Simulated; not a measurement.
# Ga8Ni2Ho2, r2SCAN: a self-consistent calculation at fixed positions

Program: an electronic-structure code (development build), plane waves with its own PAW datasets. The cell is a slab in vacuum. It was generated, and needn't be a real material.

## Input

Lengths are in Å, energies in eV and positions fractional. Keys for the starting density, mixing and convergence are left out.

```yaml
crystal:
  lattice:
    - [16.783643, 0.0, 0.0]
    - [0.001988, -4.102898, 0.0]
    - [0.0, 0.0, 19.48877489]
  atoms:
    - { symbol: Ga, position: [0.067599, 0.431369, 0.44157594] }
    - { symbol: Ga, position: [0.566339, 0.926225, 0.43708103] }
    - { symbol: Ga, position: [0.240323, 0.439171, 0.48257681] }
    - { symbol: Ga, position: [0.843586, 0.444949, 0.52929446] }
    - { symbol: Ga, position: [0.329124, 0.979785, 0.5638515] }
    - { symbol: Ga, position: [0.715001, 0.951821, 0.52131319] }
    - { symbol: Ni, position: [0.292286, 0.929792, 0.4361485] }
    - { symbol: Ni, position: [0.837573, 0.938211, 0.45007878] }
    - { symbol: Ho, position: [0.425342, 0.413834, 0.48510339] }
    - { symbol: Ho, position: [0.129972, 0.968876, 0.56148479] }
    - { symbol: Ga, position: [0.587873, 0.456212, 0.55106605] }
    - { symbol: Ga, position: [0.968141, 0.977067, 0.50238689] }
kpoints:
  mp_grid: { grid: [1, 5, 1], shift: [0.5, 0.5, 0.0] }
magnetization:
  spin_polarized: false
scf:
  occupations: { method: fermi_dirac }
  lower_state_search: standard
hamiltonian:
  pseudopotentials: { kind: paw }
  xc: r2scan
efield:
  axis: 3
  dipole_correction: true
basis:
  ecutwfc: 500
```

## Result

- Free energy: -64660.9841 eV per cell, -5388.4153 eV per atom (its zero depends on the PAW datasets)
- Energy extrapolated to zero smearing: -64660.4512 eV per cell
- Valence electrons: 182
- k-points at the start of the run: 3
- Spin: not polarised

Electrons near each atom are the smooth valence density's integral over a sphere (radii in Å: Ga 1.40, Ni 1.38, Ho 1.40). The spheres may overlap, only waves up to 11 Å⁻¹ are summed, and the values aren't ionic charges.

| Atom | Electrons |
|---|---|
| Ga 1 | 11.66 |
| Ga 2 | 11.64 |
| Ga 3 | 12.03 |
| Ga 4 | 11.75 |
| Ga 5 | 11.83 |
| Ga 6 | 11.73 |
| Ni 7 | 17.40 |
| Ni 8 | 17.37 |
| Ho 9 | 18.86 |
| Ho 10 | 18.85 |
| Ga 11 | 11.68 |
| Ga 12 | 11.86 |

Long-wave Fourier components of the smooth valence density, as its integral over the cell times exp(-iG·r), in electrons:

| h k l | d, Å | Re | Im |
|---|---|---|---|
| 0 0 1 | 19.489 | -172 | -4.30 |
| 1 0 0 | 16.784 | 0.89 | -18.0 |
| 1 0 1 | 12.718 | -1.01 | 17.1 |
| 1 0 -1 | 12.718 | -0.99 | 14.4 |
| 0 0 2 | 9.744 | 145 | 8.00 |
| 1 0 2 | 8.427 | 1.90 | -12.0 |
| 1 0 -2 | 8.427 | 0.58 | -7.35 |
| 2 0 0 | 8.392 | -14.0 | 11.1 |
| 2 0 1 | 7.708 | 20.7 | -12.9 |
| 2 0 -1 | 7.708 | 5.34 | -10.7 |
| 0 0 3 | 6.496 | -106 | -10.6 |
| 2 0 2 | 6.359 | -24.7 | 15.5 |
| 2 0 -2 | 6.359 | 4.10 | 11.8 |
| 1 0 3 | 6.058 | -3.78 | 4.35 |

This state isn't known to be the ground state.
